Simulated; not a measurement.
# F6Cs2KCr, r2SCAN +U: a self-consistent calculation at fixed positions

Program: an electronic-structure code (development build), plane waves with its own PAW datasets. The cell is a known structure type with other elements put in, then strained and with its atoms displaced. It was generated, and needn't be a real material.

## Input

Lengths are in Å, energies in eV and positions fractional. Keys for the starting density, mixing and convergence are left out.

```yaml
crystal:
  lattice:
    - [-0.007137, 4.448197, 4.447207]
    - [4.451594, -0.002391, 4.442461]
    - [4.454411, 4.446267, -0.005207]
  atoms:
    - { symbol: F, position: [0.77129, 0.20358, 0.267367], spin: 0.0 }
    - { symbol: F, position: [0.264692, 0.766448, 0.187456], spin: 0.0 }
    - { symbol: F, position: [0.22132, 0.794543, 0.746602], spin: 0.0 }
    - { symbol: F, position: [0.759314, 0.156633, 0.799937], spin: 0.0 }
    - { symbol: F, position: [0.230152, 0.20187, 0.815222], spin: 0.0 }
    - { symbol: F, position: [0.81021, 0.803057, 0.196126], spin: 0.0 }
    - { symbol: Cs, position: [0.296132, 0.189658, 0.280428], spin: 0.0 }
    - { symbol: Cs, position: [0.744453, 0.75669, 0.746392], spin: 0.0 }
    - { symbol: K, position: [0.473858, 0.467509, 0.555377], spin: 0.0 }
    - { symbol: Cr, position: [0.003598, 0.040739, 0.978826], spin: 3.0 }
kpoints:
  mp_grid: { grid: [4, 4, 4], shift: [0.0, 0.0, 0.0] }
magnetization:
  spin_polarized: true
scf:
  occupations: { method: tetrahedron }
hamiltonian:
  pseudopotentials: { kind: paw }
  xc: r2scan
  hubbard:
    projectors: all-electron-ortho-atomic
    sites: [{ species: Cr, l: d, u_eff: 2.16 }]
    double_counting: amf
basis:
  ecutwfc: 500
```

## Result

- Free energy: -21168.4780 eV per cell, -2116.8478 eV per atom (its zero depends on the PAW datasets)
- Valence electrons: 83
- k-points at the start of the run: 36
- Spin: collinear
- Total spin moment of the cell: about 3.0 μB

Electrons near each atom are the smooth valence density's integral over a sphere (radii in Å: F 0.96, Cs 1.40, K 1.40, Cr 1.40). The spheres may overlap, only waves up to 11 Å⁻¹ are summed, and the values aren't ionic charges. The spin moments are the program's own, from other spheres that don't overlap.

| Atom | Electrons | Spin moment, μB |
|---|---|---|
| F 1 | 6.72 | 0.03 |
| F 2 | 6.71 | 0.02 |
| F 3 | 6.73 | 0.01 |
| F 4 | 6.75 | 0.03 |
| F 5 | 6.83 | 0.07 |
| F 6 | 6.75 | 0.04 |
| Cs 7 | 6.71 | 0.00 |
| Cs 8 | 6.71 | 0.00 |
| K 9 | 7.99 | 0.00 |
| Cr 10 | 13.92 | 2.16 |

Eigenvalues of the Hubbard occupation matrices (spin up; spin down):

- Cr 10 3d: 0.19 0.23 0.97 0.97 0.98; 0.07 0.11 0.11 0.19 0.23

Long-wave Fourier components of the smooth valence density, as its integral over the cell times exp(-iG·r), in electrons:

| h k l | d, Å | Re | Im |
|---|---|---|---|
| 1 0 0 | 5.145 | 7.81 | -1.51 |
| 0 0 1 | 5.142 | 12.1 | 3.98 |
| 0 1 0 | 5.137 | 18.9 | -2.78 |
| 1 1 1 | 5.134 | 8.35 | -2.28 |
| 0 1 1 | 4.457 | 19.7 | 0.22 |
| 1 0 1 | 4.448 | 20.5 | 0.24 |
| 1 1 0 | 4.447 | 20.2 | 2.84 |
| 1 0 -1 | 3.152 | 10.6 | -0.28 |
| 1 -1 0 | 3.150 | 11.1 | 2.09 |
| 1 1 2 | 3.147 | 10.0 | -6.95 |
| 0 1 -1 | 3.145 | 12.6 | -0.60 |
| 2 1 1 | 3.145 | 11.1 | 0.01 |
| 1 2 1 | 3.144 | 9.51 | 4.96 |
| 1 -1 -1 | 2.689 | 4.38 | -1.14 |

This state isn't known to be the ground state.
